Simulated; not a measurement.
# F6YCs2Na, a composed functional: a self-consistent calculation at fixed positions

Program: an electronic-structure code (development build), plane waves with its own PAW datasets. The cell is strained, with displaced atoms. It was generated, and needn't be a real material.

## Input

Lengths are in Å, energies in eV and positions fractional. Keys for the starting density, mixing and convergence are left out.

```yaml
crystal:
  lattice:
    - [-0.016712, 4.443738, 4.656567]
    - [4.357328, 0.022141, 4.617713]
    - [4.378622, 4.426179, 0.000847]
  atoms:
    - { symbol: F, position: [0.769872, 0.267414, 0.247864] }
    - { symbol: F, position: [0.255464, 0.783619, 0.199713] }
    - { symbol: F, position: [0.245583, 0.735673, 0.755539] }
    - { symbol: F, position: [0.744345, 0.254684, 0.752047] }
    - { symbol: F, position: [0.277448, 0.267473, 0.7323] }
    - { symbol: F, position: [0.752145, 0.728494, 0.294169] }
    - { symbol: "Y", position: [0.005244, 0.004254, 0.998932] }
    - { symbol: Cs, position: [0.217876, 0.241651, 0.272316] }
    - { symbol: Cs, position: [0.760471, 0.745731, 0.761511] }
    - { symbol: Na, position: [0.521418, 0.464403, 0.494526] }
kpoints:
  mp_grid: { grid: [4, 4, 4], shift: [0.0, 0.5, 0.5] }
magnetization:
  spin_polarized: false
scf:
  occupations: { method: fermi_dirac }
  lower_state_search: "off"
hamiltonian:
  pseudopotentials: { kind: paw }
  xc: { exchange: { slater: 0.44, rpw86: 0.56 }, correlation: pbe }
basis:
  ecutwfc: 420
```

## Result

- Free energy: -21310.0187 eV per cell, -2131.0019 eV per atom (its zero depends on the PAW datasets)
- Energy extrapolated to zero smearing: -21310.0187 eV per cell
- Valence electrons: 80
- k-points at the start of the run: 32
- Spin: not polarised

Electrons near each atom are the smooth valence density's integral over a sphere (radii in Å: F 0.96, Y 1.40, Cs 1.40, Na 1.40). The spheres may overlap, only waves up to 11 Å⁻¹ are summed, and the values aren't ionic charges.

| Atom | Electrons |
|---|---|
| F 1 | 6.71 |
| F 2 | 6.72 |
| F 3 | 6.67 |
| F 4 | 6.68 |
| F 5 | 6.66 |
| F 6 | 6.65 |
| Y 7 | 8.98 |
| Cs 8 | 6.68 |
| Cs 9 | 6.68 |
| Na 10 | 8.81 |

Long-wave Fourier components of the smooth valence density, as its integral over the cell times exp(-iG·r), in electrons:

| h k l | d, Å | Re | Im |
|---|---|---|---|
| 1 0 0 | 5.194 | 1.24 | 0.96 |
| 1 1 1 | 5.169 | -2.81 | -1.15 |
| 0 0 1 | 5.168 | -0.42 | 0.42 |
| 0 1 0 | 5.136 | -1.34 | -2.11 |
| 1 1 0 | 4.636 | 17.1 | -2.17 |
| 1 0 1 | 4.424 | 17.2 | -5.48 |
| 0 1 1 | 4.376 | 16.9 | 2.22 |
| 2 1 1 | 3.215 | 7.64 | 1.10 |
| 1 0 -1 | 3.196 | 7.59 | -1.36 |
| 0 1 -1 | 3.187 | 8.82 | 4.02 |
| 1 2 1 | 3.169 | 7.67 | 3.72 |
| 1 1 2 | 3.113 | 7.24 | -3.70 |
| 1 -1 0 | 3.109 | 6.93 | -4.36 |
| 2 1 0 | 2.781 | 0.87 | -0.95 |

This state isn't known to be the ground state.
